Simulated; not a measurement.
# NaO2Ni, r2SCAN +U: a self-consistent calculation at fixed positions

Program: an electronic-structure code (development build), plane waves with its own PAW datasets. The cell is a known structure type with other elements put in, then strained and with its atoms displaced. It was generated, and needn't be a real material.

## Input

Lengths are in Å, energies in eV and positions fractional. Keys for the starting density, mixing and convergence are left out.

```yaml
crystal:
  lattice:
    - [0.006932, 2.75892, 0.000599]
    - [3.207749, -1.371448, 0.005421]
    - [-0.060363, 1.37818, -5.2973]
  atoms:
    - { symbol: Na, position: [0.611527, 0.513064, 0.468246], spin: 0.6 }
    - { symbol: O, position: [0.30693, 0.854806, 0.233217], spin: 0.6 }
    - { symbol: O, position: [0.646226, 0.116177, 0.830044], spin: 0.6 }
    - { symbol: Ni, position: [0.993088, 0.007968, 0.007989], spin: -2.53 }
kpoints:
  mp_grid: { grid: [7, 6, 4], shift: [0.5, 0.0, 0.5] }
magnetization:
  spin_polarized: true
scf:
  occupations: { method: fermi_dirac }
  lower_state_search: "off"
hamiltonian:
  pseudopotentials: { kind: paw }
  xc: r2scan
  hubbard:
    projectors: all-electron-ortho-atomic
    sites: [{ species: Ni, l: d, u_eff: 4.38 }]
basis:
  ecutwfc: 500
```

## Result

- Free energy: -8468.6765 eV per cell, -2117.1691 eV per atom (its zero depends on the PAW datasets)
- Valence electrons: 39
- Spin: collinear
- Total spin moment of the cell: about -1.0 μB

Electrons near each atom are the smooth valence density's integral over a sphere (radii in Å: Na 1.40, O 0.95, Ni 1.38). The spheres may overlap, only waves up to 11 Å⁻¹ are summed, and the values aren't ionic charges. The spin moments are the program's own, from other spheres that don't overlap.

| Atom | Electrons | Spin moment, μB |
|---|---|---|
| Na 1 | 8.54 | 0.00 |
| O 2 | 5.71 | 0.08 |
| O 3 | 5.83 | 0.00 |
| Ni 4 | 19.03 | -0.97 |

Eigenvalues of the Hubbard occupation matrices (spin up; spin down):

- Ni 4 3d: 0.17 0.40 0.97 0.99 1.00; 0.62 0.97 1.00 1.00 1.00

Long-wave Fourier components of the smooth valence density, as its integral over the cell times exp(-iG·r), in electrons:

| h k l | d, Å | Re | Im |
|---|---|---|---|
| 0 0 1 | 5.298 | 11.5 | -3.06 |
| 0 1 0 | 3.211 | 13.3 | 0.47 |
| 0 1 -1 | 2.763 | 14.9 | -2.99 |
| 0 1 1 | 2.729 | 26.6 | -1.33 |
| 0 0 2 | 2.649 | 12.0 | 3.84 |
| 1 0 0 | 2.473 | 3.71 | 3.94 |
| 1 0 1 | 2.466 | 9.85 | -2.62 |
| 1 -1 1 | 2.464 | 2.53 | 3.60 |
| 1 -1 0 | 2.458 | 9.47 | -2.82 |
| 1 0 -1 | 2.067 | 18.2 | -1.78 |
| 1 -1 2 | 2.062 | 20.1 | -2.68 |
| 0 1 -2 | 2.057 | 0.44 | 0.14 |
| 1 0 2 | 2.056 | 4.89 | 1.15 |
| 1 -1 -1 | 2.052 | 6.47 | 5.44 |

This state isn't known to be the ground state.
